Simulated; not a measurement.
# C5NH3F2, a composed functional: a self-consistent calculation at fixed positions

Program: an electronic-structure code (development build), plane waves with its own PAW datasets. The system is an isolated atom, molecule or cluster in a periodic box.

## Input

Lengths are in Å, energies in eV and positions fractional. Keys for the starting density, mixing and convergence are left out.

```yaml
crystal:
  lattice:
    - [13.239666, 0.0, 0.0]
    - [0.0, 12.88164, 0.0]
    - [0.0, 0.0, 10.37626]
  atoms:
    - { symbol: C, position: [0.583479492, 0.421021118, 0.560720424] }
    - { symbol: C, position: [0.621253408, 0.519808559, 0.503728528] }
    - { symbol: C, position: [0.537716947, 0.585245895, 0.4519269] }
    - { symbol: "N", position: [0.441181462, 0.550577456, 0.447887628] }
    - { symbol: C, position: [0.413785555, 0.458109725, 0.498723239] }
    - { symbol: C, position: [0.477280422, 0.391608186, 0.545370477] }
    - { symbol: H, position: [0.636329267, 0.363917125, 0.598799689] }
    - { symbol: H, position: [0.685569227, 0.538734035, 0.518099981] }
    - { symbol: F, position: [0.57626372, 0.676830071, 0.401200311] }
    - { symbol: F, position: [0.314430773, 0.439486814, 0.481106415] }
    - { symbol: H, position: [0.458925399, 0.323169929, 0.586670494] }
kpoints:
  mp_grid: { grid: [1, 1, 1], shift: [0.0, 0.0, 0.0] }
magnetization:
  spin_polarized: false
scf:
  occupations: { method: fixed }
  lower_state_search: "off"
hamiltonian:
  pseudopotentials: { kind: paw }
  xc: { exchange: r2scan, correlation: pbesol }
basis:
  ecutwfc: 500
```

## Result

- Free energy: -3315.5682 eV per cell, -301.4153 eV per atom (its zero depends on the PAW datasets)
- Valence electrons: 42
- k-points at the start of the run: 1
- Spin: not polarised

Electrons near each atom are the smooth valence density's integral over a sphere (radii in Å: C 1.06, N 1.02, H 0.66, F 0.96). The spheres may overlap, only waves up to 11 Å⁻¹ are summed, and the values aren't ionic charges.

| Atom | Electrons |
|---|---|
| C 1 | 4.39 |
| C 2 | 4.61 |
| C 3 | 4.79 |
| N 4 | 5.47 |
| C 5 | 5.31 |
| C 6 | 4.91 |
| H 7 | 0.88 |
| H 8 | 1.16 |
| F 9 | 6.82 |
| F 10 | 6.87 |
| H 11 | 0.98 |

Long-wave Fourier components of the smooth valence density, as its integral over the cell times exp(-iG·r), in electrons:

| h k l | d, Å | Re | Im |
|---|---|---|---|
| 1 0 0 | 13.240 | -32.4 | -0.72 |
| 0 1 0 | 12.882 | -33.4 | 1.10 |
| 0 0 1 | 10.376 | -37.9 | -3.94 |
| 1 1 0 | 9.233 | 20.1 | 0.07 |
| 1 -1 0 | 9.233 | 30.4 | 4.46 |
| 1 0 1 | 8.167 | 28.8 | 4.70 |
| 1 0 -1 | 8.167 | 29.2 | -1.80 |
| 0 1 1 | 8.081 | 36.9 | 1.91 |
| 0 1 -1 | 8.081 | 24.3 | -2.45 |
| 1 1 1 | 6.897 | -23.0 | -0.71 |
| 1 1 -1 | 6.897 | -13.6 | -1.63 |
| 1 -1 1 | 6.897 | -20.8 | -7.91 |
| 1 -1 -1 | 6.897 | -34.3 | -0.08 |
| 2 0 0 | 6.620 | 12.7 | -2.77 |

This state isn't known to be the ground state.
